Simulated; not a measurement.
# K2F8Si2, r2SCAN: a self-consistent calculation at fixed positions

Program: an electronic-structure code (development build), plane waves with its own PAW datasets. The cell is a known structure type with other elements put in, at an estimated volume. It was generated, and needn't be a real material.

## Input

Lengths are in Å, energies in eV and positions fractional. Keys for the starting density, mixing and convergence are left out.

```yaml
crystal:
  lattice:
    - [5.232522, 0.0, 0.0]
    - [0.0, 5.232522, 0.0]
    - [0.0, 0.0, 7.340792]
  atoms:
    - { symbol: K, position: [0.75, 0.25, 0.25] }
    - { symbol: K, position: [0.25, 0.75, 0.75] }
    - { symbol: F, position: [0.25, 0.54, 0.144] }
    - { symbol: F, position: [0.96, 0.25, 0.644] }
    - { symbol: F, position: [0.25, 0.96, 0.144] }
    - { symbol: F, position: [0.54, 0.25, 0.644] }
    - { symbol: F, position: [0.75, 0.46, 0.856] }
    - { symbol: F, position: [0.46, 0.75, 0.356] }
    - { symbol: F, position: [0.75, 0.04, 0.856] }
    - { symbol: F, position: [0.04, 0.75, 0.356] }
    - { symbol: Si, position: [0.75, 0.25, 0.75] }
    - { symbol: Si, position: [0.25, 0.75, 0.25] }
kpoints:
  mp_grid: { grid: [4, 4, 3], shift: [0.0, 0.0, 0.0] }
magnetization:
  spin_polarized: false
scf:
  occupations: { method: tetrahedron }
  lower_state_search: "off"
hamiltonian:
  pseudopotentials: { kind: paw }
  xc: r2scan
basis:
  ecutwfc: 500
```

## Result

- Free energy: -10836.3050 eV per cell, -903.0254 eV per atom (its zero depends on the PAW datasets)
- Valence electrons: 82
- k-points at the start of the run: 12
- Spin: not polarised

Electrons near each atom are the smooth valence density's integral over a sphere (radii in Å: K 1.40, F 0.96, Si 1.40). The spheres may overlap, only waves up to 11 Å⁻¹ are summed, and the values aren't ionic charges.

| Atom | Electrons |
|---|---|
| K 1 | 7.82 |
| K 2 | 7.82 |
| F 3 | 7.03 |
| F 4 | 7.03 |
| F 5 | 7.03 |
| F 6 | 7.03 |
| F 7 | 7.03 |
| F 8 | 7.03 |
| F 9 | 7.03 |
| F 10 | 7.03 |
| Si 11 | 15.65 |
| Si 12 | 15.65 |

Long-wave Fourier components of the smooth valence density, as its integral over the cell times exp(-iG·r), in electrons:

| h k l | d, Å | Re | Im |
|---|---|---|---|
| 0 1 1 | 4.261 | 15.3 | 0.00 |
| 0 1 -1 | 4.261 | -15.3 | 0.00 |
| 1 0 1 | 4.261 | -15.3 | 0.00 |
| 1 0 -1 | 4.261 | 15.3 | 0.00 |
| 1 1 0 | 3.700 | 26.5 | 0.00 |
| 1 -1 0 | 3.700 | -26.5 | 0.00 |
| 0 0 2 | 3.670 | -25.9 | 0.00 |
| 0 1 2 | 3.005 | -16.0 | 0.00 |
| 0 1 -2 | 3.005 | 16.0 | 0.00 |
| 1 0 2 | 3.005 | -16.0 | 0.00 |
| 1 0 -2 | 3.005 | 16.0 | 0.00 |
| 0 2 0 | 2.616 | -12.7 | 0.00 |
| 2 0 0 | 2.616 | -12.7 | 0.00 |
| 1 1 2 | 2.606 | -12.5 | 0.00 |

This state isn't known to be the ground state.
